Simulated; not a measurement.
# As, PBE: a self-consistent calculation at fixed positions

Program: an electronic-structure code (development build), plane waves with its own PAW datasets. The system is an isolated atom, molecule or cluster in a periodic box.

## Input

Lengths are in Å, energies in eV and positions fractional. Keys for the starting density, mixing and convergence are left out.

```yaml
crystal:
  lattice:
    - [6.452471, 0.0, 0.0]
    - [0.0, 8.063031, 0.0]
    - [0.0, 0.0, 5.573331]
  atoms:
    - { symbol: As, position: [0.582796, 0.808715, 0.402537] }
kpoints:
  mp_grid: { grid: [1, 1, 1], shift: [0.0, 0.0, 0.0] }
magnetization:
  spin_polarized: false
scf:
  occupations: { method: fermi_dirac }
  lower_state_search: "off"
hamiltonian:
  pseudopotentials: { kind: paw }
  xc: pbe
basis:
  ecutwfc: 420
```

## Result

- Free energy: -4851.7379 eV per cell, -4851.7379 eV per atom (its zero depends on the PAW datasets)
- Energy extrapolated to zero smearing: -4851.5324 eV per cell
- Valence electrons: 15
- k-points at the start of the run: 1
- Spin: not polarised

Electrons near each atom are the smooth valence density's integral over a sphere (radii in Å: As 1.40). The spheres may overlap, only waves up to 11 Å⁻¹ are summed, and the values aren't ionic charges.

| Atom | Electrons |
|---|---|
| As 1 | 13.44 |

Long-wave Fourier components of the smooth valence density, as its integral over the cell times exp(-iG·r), in electrons:

| h k l | d, Å | Re | Im |
|---|---|---|---|
| 0 1 0 | 8.063 | 5.03 | 13.0 |
| 1 0 0 | 6.452 | -11.7 | 6.69 |
| 0 0 1 | 5.573 | -10.7 | -7.52 |
| 1 1 0 | 5.038 | -9.80 | -7.95 |
| 1 -1 0 | 5.038 | 1.90 | 12.5 |
| 0 1 1 | 4.585 | 2.96 | -11.9 |
| 0 1 -1 | 4.585 | -10.2 | -6.84 |
| 1 0 1 | 4.218 | 11.9 | 1.10 |
| 1 0 -1 | 4.218 | 5.06 | -10.8 |
| 0 2 0 | 4.032 | -8.56 | 7.79 |
| 1 1 1 | 3.737 | 3.08 | 10.9 |
| 1 1 -1 | 3.737 | 11.3 | 0.78 |
| 1 -1 1 | 3.737 | 5.02 | -10.1 |
| 1 -1 -1 | 3.737 | -7.80 | -8.16 |

This state isn't known to be the ground state.
